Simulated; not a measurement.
# N6Ca6B2, PBE: a self-consistent calculation at fixed positions

Program: an electronic-structure code (development build), plane waves with its own PAW datasets. The cell is strained, with displaced atoms. It was generated, and needn't be a real material.

## Input

Lengths are in Å, energies in eV and positions fractional. Keys for the starting density, mixing and convergence are left out.

```yaml
crystal:
  lattice:
    - [7.301336, -0.033736, -0.067382]
    - [-0.016868, 3.612356, -0.016348]
    - [-0.077964, -0.03783, 8.53808]
  atoms:
    - { symbol: "N", position: [0.001732, 0.010156, 0.335289] }
    - { symbol: "N", position: [0.503315, 0.000858, 0.339508] }
    - { symbol: "N", position: [0.006078, 4.0e-06, 0.662871] }
    - { symbol: "N", position: [0.508945, 0.998355, 0.665556] }
    - { symbol: Ca, position: [0.250047, 0.502739, 0.276673] }
    - { symbol: Ca, position: [0.759537, 0.496774, 0.280945] }
    - { symbol: Ca, position: [0.250464, 0.503858, 0.718941] }
    - { symbol: Ca, position: [0.747875, 0.51987, 0.723074] }
    - { symbol: "N", position: [0.243155, 0.501226, 0.996507] }
    - { symbol: "N", position: [0.754711, 0.485931, 0.001212] }
    - { symbol: Ca, position: [0.9965, 0.999093, 0.00234] }
    - { symbol: Ca, position: [0.494434, 0.000176, 0.995634] }
    - { symbol: B, position: [0.002787, 0.004905, 0.50341] }
    - { symbol: B, position: [0.501363, 0.006928, 0.496635] }
kpoints:
  mp_grid: { grid: [3, 5, 2], shift: [0.0, 0.5, 0.5] }
magnetization:
  spin_polarized: false
scf:
  occupations: { method: fermi_dirac }
  lower_state_search: "off"
hamiltonian:
  pseudopotentials: { kind: paw }
  xc: pbe
basis:
  ecutwfc: 420
```

## Result

- Free energy: -13531.3439 eV per cell, -966.5246 eV per atom (its zero depends on the PAW datasets)
- Energy extrapolated to zero smearing: -13531.3413 eV per cell
- Valence electrons: 96
- k-points at the start of the run: 15
- Spin: not polarised

Electrons near each atom are the smooth valence density's integral over a sphere (radii in Å: N 1.02, Ca 1.40, B 1.15). The spheres may overlap, only waves up to 11 Å⁻¹ are summed, and the values aren't ionic charges.

| Atom | Electrons |
|---|---|
| N 1 | 4.96 |
| N 2 | 5.05 |
| N 3 | 5.03 |
| N 4 | 4.95 |
| Ca 5 | 8.52 |
| Ca 6 | 8.52 |
| Ca 7 | 8.53 |
| Ca 8 | 8.53 |
| N 9 | 4.69 |
| N 10 | 4.69 |
| Ca 11 | 8.53 |
| Ca 12 | 8.49 |
| B 13 | 4.03 |
| B 14 | 4.08 |

Long-wave Fourier components of the smooth valence density, as the integral over the cell of the density times exp(-iG·r), in electrons:

| h k l | d, Å | Re | Im |
|---|---|---|---|
| 0 0 1 | 8.537 | 6.28 | 0.24 |
| 1 0 0 | 7.300 | 0.74 | -0.01 |
| 1 0 -1 | 5.599 | 0.30 | 0.81 |
| 1 0 1 | 5.498 | 0.37 | -1.11 |
| 0 0 2 | 4.268 | -7.71 | 0.35 |
| 1 0 -2 | 3.715 | 0.34 | 0.52 |
| 1 0 2 | 3.655 | -0.37 | -0.79 |
| 2 0 0 | 3.650 | -1.86 | 0.16 |
| 0 1 0 | 3.612 | -1.81 | 0.28 |
| 2 0 -1 | 3.379 | -3.39 | 1.07 |
| 0 1 -1 | 3.337 | -0.86 | -0.33 |
| 2 0 1 | 3.334 | -0.77 | 1.04 |
| 0 1 1 | 3.316 | -3.19 | -0.11 |
| 1 -1 0 | 3.250 | -0.52 | 0.31 |

This state isn't known to be the ground state.
